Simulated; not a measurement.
# NbCrF6, PBE +U: a self-consistent calculation at fixed positions

Program: an electronic-structure code (development build), plane waves with its own PAW datasets. The cell is strained, with displaced atoms. It was generated, and needn't be a real material.

## Input

Lengths are in Å, energies in eV and positions fractional. Keys for the starting density, mixing and convergence are left out.

```yaml
crystal:
  lattice:
    - [0.065404, 5.597698, -0.027028]
    - [5.648509, 0.065404, -0.061773]
    - [2.904081, 2.85217, -4.195329]
  atoms:
    - { symbol: Nb, position: [0.012042, 0.996346, 0.989585], spin: 1.0 }
    - { symbol: Cr, position: [0.498936, 0.500854, 0.003595], spin: -3.0 }
    - { symbol: F, position: [0.251986, 0.251302, 0.992888], spin: 0.0 }
    - { symbol: F, position: [0.251157, 0.757745, 0.00058], spin: 0.0 }
    - { symbol: F, position: [0.746936, 0.755047, 0.008369], spin: 0.0 }
    - { symbol: F, position: [0.758834, 0.243562, 0.009592], spin: 0.0 }
    - { symbol: F, position: [0.222083, 0.223188, 0.56868], spin: 0.0 }
    - { symbol: F, position: [0.774348, 0.793031, 0.426536], spin: 0.0 }
kpoints:
  mp_grid: { grid: [4, 4, 4], shift: [0.5, 0.0, 0.5] }
magnetization:
  spin_polarized: true
scf:
  occupations: { method: gaussian, width: 0.0449 }
hamiltonian:
  pseudopotentials: { kind: paw }
  xc: pbe
  hubbard:
    projectors: all-electron-ortho-atomic
    sites:
      - { species: Cr, l: d, u: 4.28, j: 0.99 }
      - { species: Nb, l: d, u: 3.5, j: 0.56 }
basis:
  ecutwfc: 420
```

## Result

- Free energy: -12780.9505 eV per cell, -1597.6188 eV per atom (its zero depends on the PAW datasets)
- Energy extrapolated to zero smearing: -12780.9505 eV per cell
- Valence electrons: 69
- k-points at the start of the run: 32
- Spin: collinear
- Total spin moment of the cell: about -3.0 μB

Electrons near each atom are the smooth valence density's integral over a sphere (radii in Å: Nb 1.40, Cr 1.40, F 0.96). The spheres may overlap, only waves up to 11 Å⁻¹ are summed, and the values aren't ionic charges. The spin moments are the program's own, from other spheres that don't overlap.

| Atom | Electrons | Spin moment, μB |
|---|---|---|
| Nb 1 | 12.80 | 0.35 |
| Cr 2 | 13.16 | -3.09 |
| F 3 | 6.77 | 0.01 |
| F 4 | 6.83 | 0.02 |
| F 5 | 6.78 | 0.02 |
| F 6 | 6.79 | 0.01 |
| F 7 | 6.86 | -0.02 |
| F 8 | 6.81 | -0.02 |

Long-wave Fourier components of the smooth valence density, as its integral over the cell times exp(-iG·r), in electrons:

| h k l | d, Å | Re | Im |
|---|---|---|---|
| 0 1 1 | 4.717 | 1.77 | 0.92 |
| 1 0 1 | 4.660 | 2.57 | 0.12 |
| 0 1 0 | 4.621 | 1.40 | 0.11 |
| 1 0 0 | 4.620 | 0.07 | -0.69 |
| 0 0 1 | 4.150 | 33.3 | -0.31 |
| 1 1 1 | 4.021 | 31.4 | -1.00 |
| 1 -1 0 | 3.930 | 31.1 | 0.70 |
| 1 1 2 | 2.921 | 6.15 | -0.61 |
| 1 -1 -1 | 2.866 | 5.41 | -0.96 |
| 1 1 0 | 2.856 | 5.45 | -0.13 |
| 1 -1 1 | 2.841 | 6.04 | -0.19 |
| 0 2 1 | 2.823 | 4.56 | 0.38 |
| 2 0 1 | 2.798 | 4.50 | 0.75 |
| 0 1 2 | 2.506 | -7.96 | 1.40 |

This state isn't known to be the ground state.
